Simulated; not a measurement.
# Be2O2, a composed functional: a self-consistent calculation at fixed positions

Program: an electronic-structure code (development build), plane waves with its own PAW datasets. The cell matches entry 9016297 of the Crystallography Open Database, at 0.984 times its volume per atom.

## Input

Lengths are in Å, energies in eV and positions fractional. Keys for the starting density, mixing and convergence are left out.

```yaml
crystal:
  lattice:
    - [2.66898, 0.0, 0.0]
    - [-1.33449, 2.311405, 0.0]
    - [0.0, 0.0, 4.329334]
  atoms:
    - { symbol: Be, position: [0.33333, 0.66667, 0.0] }
    - { symbol: Be, position: [0.66666, 0.33333, 0.5] }
    - { symbol: O, position: [0.33333, 0.66667, 0.3783] }
    - { symbol: O, position: [0.66666, 0.33333, 0.8783] }
kpoints:
  mp_grid: { grid: [5, 5, 3], shift: [0, 0, 0] }
magnetization:
  spin_polarized: false
scf:
  occupations: { method: cold, width: 0.0152 }
hamiltonian:
  pseudopotentials: { kind: paw }
  xc: { exchange: pbesol, correlation: pbesol, exx: { coeff: 0.099 } }
basis:
  ecutwfc: 420
```

## Result

The hybrid ran on the mesh above. Its free energy and density were then corrected to a 8×8×4 mesh, by adding the change that a PBEsol run showed between the two meshes.

- Free energy: -1310.7988 eV per cell, -327.6997 eV per atom (its zero depends on the PAW datasets)
- Valence electrons: 16
- k-points at the start of the run: 10
- Spin: not polarised

Electrons near each atom are the smooth valence density's integral over a sphere (radii in Å: Be 1.31, O 0.95). The spheres may overlap, only waves up to 11 Å⁻¹ are summed, and the values aren't ionic charges.

| Atom | Electrons |
|---|---|
| Be 1 | 4.68 |
| Be 2 | 4.68 |
| O 3 | 5.96 |
| O 4 | 5.96 |

Long-wave Fourier components of the smooth valence density, as its integral over the cell times exp(-iG·r), in electrons:

| h k l | d, Å | Re | Im |
|---|---|---|---|
| 1 0 0 | 2.311 | -3.94 | 0.00 |
| 1 -1 0 | 2.311 | -3.94 | 0.00 |
| 0 1 0 | 2.311 | -3.94 | 0.00 |
| 0 0 2 | 2.165 | 0.64 | 6.86 |
| 1 0 1 | 2.039 | -3.81 | 3.75 |
| 1 0 -1 | 2.039 | 3.81 | 3.75 |
| 1 -1 1 | 2.039 | 3.81 | -3.75 |
| 1 -1 -1 | 2.039 | -3.81 | -3.75 |
| 0 1 1 | 2.039 | 3.81 | -3.75 |
| 0 1 -1 | 2.039 | -3.81 | -3.75 |
| 0 1 2 | 1.580 | -0.08 | -2.02 |
| 0 1 -2 | 1.580 | -0.08 | 2.02 |
| 1 0 2 | 1.580 | -0.08 | -2.02 |
| 1 0 -2 | 1.580 | -0.08 | 2.02 |

This state isn't known to be the ground state.
